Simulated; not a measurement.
# BaAg2S2, a composed functional: a self-consistent calculation at fixed positions

Program: an electronic-structure code (development build), plane waves with its own PAW datasets. The cell is strained, with displaced atoms. It was generated, and needn't be a real material.

## Input

Lengths are in Å, energies in eV and positions fractional. Keys for the starting density, mixing and convergence are left out.

```yaml
crystal:
  lattice:
    - [4.4151, -0.005212, 0.001458]
    - [-2.212063, 3.829041, 0.000977]
    - [0.002391, 0.003231, 7.241929]
  atoms:
    - { symbol: Ba, position: [0.093949, 0.117273, 0.999799] }
    - { symbol: Ag, position: [0.370107, 0.731316, 0.628245] }
    - { symbol: Ag, position: [0.733975, 0.422074, 0.382873] }
    - { symbol: S, position: [0.300346, 0.70715, 0.247724] }
    - { symbol: S, position: [0.636312, 0.360052, 0.705847] }
kpoints:
  mp_grid: { grid: [3, 3, 2], shift: [0, 0, 0] }
magnetization:
  spin_polarized: false
scf:
  occupations: { method: gaussian, width: 0.1116 }
hamiltonian:
  pseudopotentials: { kind: paw }
  xc: { preset: r2scan0, exx: 0.378 }
basis:
  ecutwfc: 500
```

## Result

The hybrid ran on the mesh above. Its free energy and density were then corrected to a 5×5×3 mesh, by adding the change that an r2SCAN run showed between the two meshes.

- Free energy: -22987.0900 eV per cell, -4597.4180 eV per atom (its zero depends on the PAW datasets)
- Valence electrons: 60
- k-points at the start of the run: 10
- Spin: not polarised

Electrons near each atom are the smooth valence density's integral over a sphere (radii in Å: Ba 1.40, Ag 1.40, S 1.32). The spheres may overlap, only waves up to 11 Å⁻¹ are summed, and the values aren't ionic charges.

| Atom | Electrons |
|---|---|
| Ba 1 | 7.37 |
| Ag 2 | 18.07 |
| Ag 3 | 18.17 |
| S 4 | 5.43 |
| S 5 | 5.48 |

Long-wave Fourier components of the smooth valence density, as the integral over the cell of the density times exp(-iG·r), in electrons:

| h k l | d, Å | Re | Im |
|---|---|---|---|
| 0 0 1 | 7.242 | -18.6 | 0.67 |
| 1 -1 0 | 3.828 | -13.8 | -3.21 |
| 0 1 0 | 3.826 | -14.3 | 5.09 |
| 1 0 0 | 3.820 | -11.0 | 0.35 |
| 0 0 2 | 3.621 | -1.20 | -2.01 |
| 1 -1 1 | 3.385 | 2.90 | 2.96 |
| 0 1 1 | 3.385 | 5.05 | -0.85 |
| 1 -1 -1 | 3.384 | 25.4 | 4.30 |
| 0 1 -1 | 3.382 | 22.3 | -12.6 |
| 1 0 1 | 3.381 | 22.4 | -13.2 |
| 1 0 -1 | 3.378 | 0.56 | 0.63 |
| 0 1 2 | 2.631 | 18.7 | -11.4 |
| 1 -1 2 | 2.631 | 22.8 | 2.90 |
| 1 -1 -2 | 2.631 | -13.9 | -3.73 |

This state isn't known to be the ground state.
